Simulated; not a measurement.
# F6MgPd, r2SCAN with spin-orbit coupling: a self-consistent calculation at fixed positions

Program: an electronic-structure code (development build), plane waves with its own PAW datasets. The cell is a known structure type with other elements put in, at an estimated volume. It was generated, and needn't be a real material.

## Input

Lengths are in Å, energies in eV and positions fractional. Keys for the starting density, mixing and convergence are left out.

```yaml
crystal:
  lattice:
    - [4.958956, 0.0, 0.0]
    - [-2.479478, 1.431528, 4.682377]
    - [2.479478, -4.294583, 0.0]
  atoms:
    - { symbol: F, position: [0.25, 0.751, 0.917] }
    - { symbol: F, position: [0.917, 0.751, 0.584] }
    - { symbol: F, position: [0.584, 0.751, 0.25] }
    - { symbol: F, position: [0.75, 0.249, 0.083] }
    - { symbol: F, position: [0.083, 0.249, 0.416] }
    - { symbol: F, position: [0.416, 0.249, 0.75] }
    - { symbol: Mg, position: [0.5, 0.5, 0.5] }
    - { symbol: Pd, position: [0.0, 0.0, 0.0], spin: 1, spin_axis: [0.5, -0.86603, 0.0] }
kpoints:
  mp_grid: { grid: [5, 4, 5], shift: [0.5, 0.5, 0.5] }
magnetization:
  noncollinear: true
  spin_orbit: true
scf:
  occupations: { method: fermi_dirac, width: 0.0129 }
hamiltonian:
  pseudopotentials: { kind: paw_fr }
  xc: r2scan
basis:
  ecutwfc: 500
```

## Result

- Free energy: -13763.9453 eV per cell, -1720.4932 eV per atom (its zero depends on the PAW datasets)
- Energy extrapolated to zero smearing: -13763.9453 eV per cell
- Valence electrons: 70
- k-points at the start of the run: 50
- Spin: spinor wavefunctions, with every site's spin moment under 0.01 μB

Electrons near each atom are the smooth valence density's integral over a sphere (radii in Å: F 0.96, Mg 1.40, Pd 1.40). The spheres may overlap, only waves up to 11 Å⁻¹ are summed, and the values aren't ionic charges.

| Atom | Electrons |
|---|---|
| F 1 | 6.68 |
| F 2 | 6.68 |
| F 3 | 6.68 |
| F 4 | 6.68 |
| F 5 | 6.68 |
| F 6 | 6.68 |
| Mg 7 | 9.52 |
| Pd 8 | 17.25 |

Long-wave Fourier components of the smooth valence density, as its integral over the cell times exp(-iG·r), in electrons:

| h k l | d, Å | Re | Im |
|---|---|---|---|
| 0 1 0 | 4.682 | 6.45 | 0.00 |
| 0 0 1 | 4.107 | 5.75 | 0.00 |
| 1 0 0 | 4.107 | 5.75 | 0.00 |
| 1 -1 1 | 4.107 | 5.75 | 0.00 |
| 0 1 -1 | 3.664 | 20.3 | 0.00 |
| 1 0 1 | 3.664 | 20.3 | 0.00 |
| 1 -1 0 | 3.664 | 20.3 | 0.00 |
| 0 1 1 | 2.719 | 17.1 | 0.00 |
| 1 -2 1 | 2.719 | 17.1 | 0.00 |
| 1 1 0 | 2.719 | 17.1 | 0.00 |
| 1 0 -1 | 2.479 | 1.62 | 0.00 |
| 1 -1 2 | 2.479 | 1.62 | 0.00 |
| 2 -1 1 | 2.479 | 1.62 | 0.00 |
| 0 2 -1 | 2.351 | 2.67 | 0.00 |

This state isn't known to be the ground state.
